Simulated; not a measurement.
# F12K2Nb2, PBE: a self-consistent calculation at fixed positions

Program: an electronic-structure code (development build), plane waves with its own PAW datasets. The cell is strained, with displaced atoms. It was generated, and needn't be a real material.

## Input

Lengths are in Å, energies in eV and positions fractional. Keys for the starting density, mixing and convergence are left out.

```yaml
crystal:
  lattice:
    - [5.061969, -0.022721, 0.06141]
    - [-0.022721, 5.275027, 0.058106]
    - [0.119146, 0.112735, 9.543239]
  atoms:
    - { symbol: F, position: [0.283743, 0.126805, 0.109018] }
    - { symbol: F, position: [0.135214, 0.716655, 0.890348] }
    - { symbol: F, position: [0.719526, 0.880978, 0.107762] }
    - { symbol: F, position: [0.873809, 0.284643, 0.888989] }
    - { symbol: F, position: [0.728777, 0.13121, 0.609231] }
    - { symbol: F, position: [0.8713, 0.72119, 0.392766] }
    - { symbol: F, position: [0.2851, 0.86932, 0.613528] }
    - { symbol: F, position: [0.124406, 0.28195, 0.389859] }
    - { symbol: F, position: [0.291435, 0.707187, 0.250867] }
    - { symbol: F, position: [0.710406, 0.710307, 0.749039] }
    - { symbol: F, position: [0.705086, 0.281634, 0.255657] }
    - { symbol: F, position: [0.290786, 0.289507, 0.746636] }
    - { symbol: K, position: [0.499666, 0.501817, 0.999863] }
    - { symbol: K, position: [0.499618, 0.509332, 0.50114] }
    - { symbol: Nb, position: [0.004611, 0.998113, 0.254365] }
    - { symbol: Nb, position: [0.996928, 0.997917, 0.747936] }
kpoints:
  mp_grid: { grid: [4, 4, 2], shift: [0.0, 0.5, 0.5] }
magnetization:
  spin_polarized: false
scf:
  occupations: { method: fermi_dirac }
  lower_state_search: "off"
hamiltonian:
  pseudopotentials: { kind: paw }
  xc: pbe
basis:
  ecutwfc: 420
```

## Result

- Free energy: -21892.1039 eV per cell, -1368.2565 eV per atom (its zero depends on the PAW datasets)
- Energy extrapolated to zero smearing: -21892.1039 eV per cell
- Valence electrons: 128
- k-points at the start of the run: 16
- Spin: not polarised

Electrons near each atom are the smooth valence density's integral over a sphere (radii in Å: F 0.96, K 1.40, Nb 1.40). The spheres may overlap, only waves up to 11 Å⁻¹ are summed, and the values aren't ionic charges.

| Atom | Electrons |
|---|---|
| F 1 | 6.64 |
| F 2 | 6.63 |
| F 3 | 6.62 |
| F 4 | 6.63 |
| F 5 | 6.65 |
| F 6 | 6.66 |
| F 7 | 6.65 |
| F 8 | 6.63 |
| F 9 | 6.64 |
| F 10 | 6.64 |
| F 11 | 6.63 |
| F 12 | 6.64 |
| K 13 | 7.89 |
| K 14 | 7.89 |
| Nb 15 | 10.98 |
| Nb 16 | 11.00 |

Long-wave Fourier components of the smooth valence density, as its integral over the cell times exp(-iG·r), in electrons:

| h k l | d, Å | Re | Im |
|---|---|---|---|
| 0 0 1 | 9.539 | -0.82 | 0.38 |
| 0 1 0 | 5.274 | 11.8 | 0.40 |
| 1 0 0 | 5.061 | 11.2 | -0.15 |
| 0 0 2 | 4.770 | -20.7 | 0.35 |
| 0 1 1 | 4.661 | -0.42 | -0.74 |
| 0 1 -1 | 4.571 | 0.39 | 0.49 |
| 1 0 1 | 4.517 | -1.01 | -0.28 |
| 1 0 -1 | 4.425 | -0.48 | -0.83 |
| 1 -1 0 | 3.668 | 21.7 | 1.30 |
| 1 1 0 | 3.635 | 22.8 | 0.08 |
| 0 1 2 | 3.579 | -18.9 | -20.3 |
| 1 0 2 | 3.515 | -18.4 | 21.1 |
| 0 1 -2 | 3.498 | -18.6 | 20.9 |
| 1 1 1 | 3.435 | 0.18 | -0.43 |

This state isn't known to be the ground state.
